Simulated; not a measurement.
# Cd2Zn4O8, r2SCAN: a self-consistent calculation at fixed positions

Program: an electronic-structure code (development build), plane waves with its own PAW datasets. The cell is a known structure type with other elements put in, at an estimated volume. It was generated, and needn't be a real material.

## Input

Lengths are in Å, energies in eV and positions fractional. Keys for the starting density, mixing and convergence are left out.

```yaml
crystal:
  lattice:
    - [0.0, 4.375806, 4.375806]
    - [4.375806, 0.0, 4.375806]
    - [4.375806, 4.375806, 0.0]
  atoms:
    - { symbol: Cd, position: [0.0, 0.0, 0.0] }
    - { symbol: Cd, position: [0.25, 0.25, 0.25] }
    - { symbol: Zn, position: [0.625, 0.625, 0.625] }
    - { symbol: Zn, position: [0.125, 0.625, 0.625] }
    - { symbol: Zn, position: [0.625, 0.625, 0.125] }
    - { symbol: Zn, position: [0.625, 0.125, 0.625] }
    - { symbol: O, position: [0.394, 0.394, 0.394] }
    - { symbol: O, position: [0.432, 0.856, 0.856] }
    - { symbol: O, position: [0.394, 0.394, 0.818] }
    - { symbol: O, position: [0.856, 0.432, 0.856] }
    - { symbol: O, position: [0.818, 0.394, 0.394] }
    - { symbol: O, position: [0.856, 0.856, 0.856] }
    - { symbol: O, position: [0.394, 0.818, 0.394] }
    - { symbol: O, position: [0.856, 0.856, 0.432] }
kpoints:
  mp_grid: { grid: [4, 4, 4], shift: [0.0, 0.0, 0.0] }
magnetization:
  spin_polarized: false
scf:
  occupations: { method: fermi_dirac }
  lower_state_search: "off"
hamiltonian:
  pseudopotentials: { kind: paw }
  xc: r2scan
basis:
  ecutwfc: 500
```

## Result

- Free energy: -34381.0485 eV per cell, -2455.7892 eV per atom (its zero depends on the PAW datasets)
- Energy extrapolated to zero smearing: -34380.8087 eV per cell
- Valence electrons: 136
- k-points at the start of the run: 8
- Spin: not polarised

Electrons near each atom are the smooth valence density's integral over a sphere (radii in Å: Cd 1.40, Zn 1.40, O 0.95). The spheres may overlap, only waves up to 11 Å⁻¹ are summed, and the values aren't ionic charges.

| Atom | Electrons |
|---|---|
| Cd 1 | 18.77 |
| Cd 2 | 18.77 |
| Zn 3 | 11.83 |
| Zn 4 | 11.83 |
| Zn 5 | 11.83 |
| Zn 6 | 11.83 |
| O 7 | 5.64 |
| O 8 | 5.64 |
| O 9 | 5.64 |
| O 10 | 5.64 |
| O 11 | 5.64 |
| O 12 | 5.64 |
| O 13 | 5.64 |
| O 14 | 5.64 |

Long-wave Fourier components of the smooth valence density, as its integral over the cell times exp(-iG·r), in electrons:

| h k l | d, Å | Re | Im |
|---|---|---|---|
| 0 0 1 | 5.053 | -2.99 | 2.99 |
| 0 1 0 | 5.053 | -2.99 | 2.99 |
| 1 0 0 | 5.053 | -2.99 | 2.99 |
| 1 1 1 | 5.053 | -2.99 | -2.99 |
| 0 1 -1 | 3.094 | 29.5 | 0.00 |
| 1 0 -1 | 3.094 | 29.5 | 0.00 |
| 1 1 2 | 3.094 | 29.5 | 0.00 |
| 1 2 1 | 3.094 | 29.5 | 0.00 |
| 1 -1 0 | 3.094 | 29.5 | 0.00 |
| 2 1 1 | 3.094 | 29.5 | 0.00 |
| 1 1 -1 | 2.639 | 21.8 | -21.8 |
| 1 2 0 | 2.639 | 21.8 | 21.8 |
| 2 1 0 | 2.639 | 21.8 | 21.8 |
| 2 2 1 | 2.639 | 21.8 | -21.8 |

This state isn't known to be the ground state.
